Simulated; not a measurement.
# BrH3Ba2, PBE: a self-consistent calculation at fixed positions

Program: an electronic-structure code (development build), plane waves with its own PAW datasets. The cell is strained, with displaced atoms. It was generated, and needn't be a real material.

## Input

Lengths are in Å, energies in eV and positions fractional. Keys for the starting density, mixing and convergence are left out.

```yaml
crystal:
  lattice:
    - [2.14876, 3.852514, -0.10413]
    - [-2.255867, 3.914353, -0.064983]
    - [-0.066385, -0.165571, 7.588359]
  atoms:
    - { symbol: Br, position: [0.98852, 0.009049, 0.502775] }
    - { symbol: H, position: [0.339012, 0.323416, 0.147562] }
    - { symbol: H, position: [0.678143, 0.66079, 0.853925] }
    - { symbol: H, position: [0.00372, 0.986098, 0.000581] }
    - { symbol: Ba, position: [0.328195, 0.327537, 0.795586] }
    - { symbol: Ba, position: [0.670536, 0.669132, 0.196992] }
kpoints:
  mp_grid: { grid: [5, 5, 3], shift: [0.5, 0.5, 0.5] }
magnetization:
  spin_polarized: false
scf:
  occupations: { method: fermi_dirac }
  lower_state_search: "off"
hamiltonian:
  pseudopotentials: { kind: paw }
  xc: pbe
basis:
  ecutwfc: 420
```

## Result

- Free energy: -14735.7700 eV per cell, -2455.9617 eV per atom (its zero depends on the PAW datasets)
- Energy extrapolated to zero smearing: -14735.7700 eV per cell
- Valence electrons: 30
- k-points at the start of the run: 38
- Spin: not polarised

Electrons near each atom are the smooth valence density's integral over a sphere (radii in Å: Br 1.40, H 0.66, Ba 1.40). The spheres may overlap, only waves up to 11 Å⁻¹ are summed, and the values aren't ionic charges.

| Atom | Electrons |
|---|---|
| Br 1 | 6.11 |
| H 2 | 0.65 |
| H 3 | 0.65 |
| H 4 | 0.60 |
| Ba 5 | 7.36 |
| Ba 6 | 7.36 |

Long-wave Fourier components of the smooth valence density, as the integral over the cell of the density times exp(-iG·r), in electrons:

| h k l | d, Å | Re | Im |
|---|---|---|---|
| 0 0 1 | 7.582 | 1.16 | 0.21 |
| 1 1 0 | 3.880 | -1.35 | 0.05 |
| 0 1 0 | 3.877 | -0.60 | -0.26 |
| 0 0 2 | 3.791 | -3.49 | -0.52 |
| 1 0 0 | 3.783 | -0.56 | 0.31 |
| 1 1 -1 | 3.517 | 0.91 | -0.12 |
| 0 1 -1 | 3.460 | -10.5 | 0.37 |
| 0 1 1 | 3.444 | 1.41 | 0.47 |
| 1 0 -1 | 3.437 | -10.4 | -0.22 |
| 1 1 1 | 3.394 | -10.1 | -0.25 |
| 1 0 1 | 3.336 | 1.35 | 0.04 |
| 1 1 -2 | 2.773 | 7.64 | 0.00 |
| 1 0 -2 | 2.729 | 3.93 | 0.20 |
| 0 1 -2 | 2.718 | 3.92 | 0.13 |

This state isn't known to be the ground state.
